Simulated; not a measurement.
# Cu4C4O12, PBE +U: a self-consistent calculation at fixed positions

Program: an electronic-structure code (development build), plane waves with its own PAW datasets. The cell is a known structure type with other elements put in, at an estimated volume. It was generated, and needn't be a real material.

## Input

Lengths are in Å, energies in eV and positions fractional. Keys for the starting density, mixing and convergence are left out.

```yaml
crystal:
  lattice:
    - [2.35170475, 4.07327146, 0.0]
    - [7.05511225, -4.07327146, 0.0]
    - [-2.35170375, 1.35775348, 5.00934324]
  atoms:
    - { symbol: Cu, position: [0.0, 0.0, 0.0] }
    - { symbol: Cu, position: [0.5, 0.5, 0.0] }
    - { symbol: Cu, position: [0.0, 0.5, 0.5] }
    - { symbol: Cu, position: [0.5, 0.0, 0.5] }
    - { symbol: C, position: [0.0, 0.25, 0.75] }
    - { symbol: C, position: [0.5, 0.75, 0.75] }
    - { symbol: C, position: [0.0, 0.75, 0.25] }
    - { symbol: C, position: [0.5, 0.25, 0.25] }
    - { symbol: O, position: [0.2201, 0.75, 0.75] }
    - { symbol: O, position: [0.7201, 0.25, 0.75] }
    - { symbol: O, position: [0.13995, 0.38995, 0.75] }
    - { symbol: O, position: [0.63995, 0.88995, 0.75] }
    - { symbol: O, position: [0.13995, 0.11005, 0.75] }
    - { symbol: O, position: [0.63995, 0.61005, 0.75] }
    - { symbol: O, position: [0.2799, 0.75, 0.25] }
    - { symbol: O, position: [0.7799, 0.25, 0.25] }
    - { symbol: O, position: [0.36005, 0.11005, 0.25] }
    - { symbol: O, position: [0.86005, 0.61005, 0.25] }
    - { symbol: O, position: [0.36005, 0.38995, 0.25] }
    - { symbol: O, position: [0.86005, 0.88995, 0.25] }
kpoints:
  mp_grid: { grid: [4, 3, 4], shift: [0.5, 0.5, 0.0] }
magnetization:
  spin_polarized: true
scf:
  occupations: { method: fermi_dirac, width: 0.0182 }
hamiltonian:
  pseudopotentials: { kind: paw }
  xc: pbe
  hubbard:
    projectors: all-electron-ortho-atomic
    sites: [{ species: Cu, l: d, u: 6.77, j: 0.78 }]
basis:
  ecutwfc: 420
```

## Result

- Free energy: -34299.1252 eV per cell, -1714.9563 eV per atom (its zero depends on the PAW datasets)
- Energy extrapolated to zero smearing: -34299.1252 eV per cell
- Valence electrons: 164
- k-points at the start of the run: 24 (the crystal's symmetry wasn't imposed)
- Spin: collinear
- Total spin moment of the cell: about 0.0 μB

Electrons near each atom are the smooth valence density's integral over a sphere (radii in Å: Cu 1.40, C 1.06, O 0.95). The spheres may overlap, only waves up to 11 Å⁻¹ are summed, and the values aren't ionic charges. The spin moments are the program's own, from other spheres that don't overlap.

| Atom | Electrons | Spin moment, μB |
|---|---|---|
| Cu 1 | 18.48 | 0.71 |
| Cu 2 | 18.48 | -0.71 |
| Cu 3 | 18.48 | 0.71 |
| Cu 4 | 18.48 | -0.71 |
| C 5 | 5.60 | 0.00 |
| C 6 | 5.60 | 0.00 |
| C 7 | 5.60 | 0.00 |
| C 8 | 5.60 | 0.00 |
| O 9 | 5.91 | 0.05 |
| O 10 | 5.91 | -0.05 |
| O 11 | 5.91 | -0.04 |
| O 12 | 5.91 | 0.04 |
| O 13 | 5.91 | -0.04 |
| O 14 | 5.91 | 0.04 |
| O 15 | 5.91 | -0.05 |
| O 16 | 5.91 | 0.05 |
| O 17 | 5.91 | 0.04 |
| O 18 | 5.91 | -0.04 |
| O 19 | 5.91 | 0.04 |
| O 20 | 5.91 | -0.04 |

Long-wave Fourier components of the smooth valence density, as the integral over the cell of the density times exp(-iG·r), in electrons:

| h k l | d, Å | Re | Im |
|---|---|---|---|
| 1 -1 0 | 3.931 | -0.05 | 0.00 |
| 1 1 0 | 3.931 | 0.05 | 0.00 |
| 1 1 -1 | 3.581 | 40.0 | 0.00 |
| 0 2 0 | 3.581 | 39.9 | 0.00 |
| 1 -1 1 | 3.581 | 40.0 | 0.00 |
| 1 -1 -1 | 2.762 | 73.1 | 0.00 |
| 1 1 1 | 2.762 | 73.1 | 0.00 |
| 0 2 -2 | 2.762 | 73.0 | 0.00 |
| 0 0 2 | 2.505 | -0.29 | 0.00 |
| 1 1 -2 | 2.418 | -0.17 | 0.00 |
| 1 -1 2 | 2.418 | 0.17 | 0.00 |
| 2 0 0 | 2.352 | 37.6 | 0.00 |
| 1 3 -1 | 2.352 | 37.4 | 0.00 |
| 1 -3 1 | 2.352 | 37.4 | 0.00 |

This state isn't known to be the ground state.
